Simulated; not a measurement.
# P4Ba2B4, PBE: a self-consistent calculation at fixed positions

Program: an electronic-structure code (development build), plane waves with its own PAW datasets. The cell is a known structure type with other elements put in, then strained and with its atoms displaced. It was generated, and needn't be a real material.

## Input

Lengths are in Å, energies in eV and positions fractional. Keys for the starting density, mixing and convergence are left out.

```yaml
crystal:
  lattice:
    - [0.129124, 4.871692, 3.397689]
    - [-0.124006, -4.810157, 3.301116]
    - [5.600292, 0.112939, -3.344842]
  atoms:
    - { symbol: P, position: [0.414261, 0.396144, 0.709166] }
    - { symbol: P, position: [0.597074, 0.603051, 0.301698] }
    - { symbol: P, position: [0.332942, 0.895331, 0.756522] }
    - { symbol: P, position: [0.116154, 0.602204, 0.249021] }
    - { symbol: Ba, position: [0.971008, 0.986159, 0.948858] }
    - { symbol: Ba, position: [0.789959, 0.278926, 0.479283] }
    - { symbol: B, position: [0.340656, 0.681715, 0.024362] }
    - { symbol: B, position: [0.633715, 0.305589, 0.973175] }
    - { symbol: B, position: [0.460276, 0.628092, 0.551657] }
    - { symbol: B, position: [0.002291, 0.858105, 0.459154] }
kpoints:
  mp_grid: { grid: [4, 4, 3], shift: [0.0, 0.5, 0.5] }
magnetization:
  spin_polarized: false
scf:
  occupations: { method: fermi_dirac, width: 0.1397 }
  lower_state_search: "off"
hamiltonian:
  pseudopotentials: { kind: paw }
  xc: pbe
basis:
  ecutwfc: 420
```

## Result

- Free energy: -15542.5058 eV per cell, -1554.2506 eV per atom (its zero depends on the PAW datasets)
- Energy extrapolated to zero smearing: -15542.3652 eV per cell
- Valence electrons: 52
- k-points at the start of the run: 24
- Spin: not polarised

Electrons near each atom are the smooth valence density's integral over a sphere (radii in Å: P 1.39, Ba 1.40, B 1.15). The spheres may overlap, only waves up to 11 Å⁻¹ are summed, and the values aren't ionic charges.

| Atom | Electrons |
|---|---|
| P 1 | 4.62 |
| P 2 | 4.76 |
| P 3 | 4.62 |
| P 4 | 4.51 |
| Ba 5 | 7.44 |
| Ba 6 | 7.44 |
| B 7 | 2.36 |
| B 8 | 2.51 |
| B 9 | 2.92 |
| B 10 | 2.66 |

Long-wave Fourier components of the smooth valence density, as its integral over the cell times exp(-iG·r), in electrons:

| h k l | d, Å | Re | Im |
|---|---|---|---|
| 0 0 1 | 5.597 | -2.15 | 1.57 |
| 1 0 0 | 5.038 | 0.38 | 1.55 |
| 0 1 -1 | 4.962 | 3.79 | -3.30 |
| 1 0 -1 | 4.918 | -1.15 | -1.02 |
| 0 1 0 | 4.851 | -2.11 | 1.68 |
| 1 -1 0 | 4.835 | 0.51 | -0.14 |
| 1 -1 1 | 3.756 | 4.97 | 2.38 |
| 1 -1 -1 | 3.569 | 2.55 | -2.37 |
| 1 1 -1 | 3.349 | 0.13 | 0.90 |
| 1 0 1 | 3.142 | 4.07 | -5.27 |
| 0 1 -2 | 3.122 | 3.58 | -6.81 |
| 1 0 -2 | 3.055 | 7.48 | 2.65 |
| 0 1 1 | 3.040 | 5.75 | 5.15 |
| 1 1 0 | 2.875 | 11.0 | -0.04 |

This state isn't known to be the ground state.
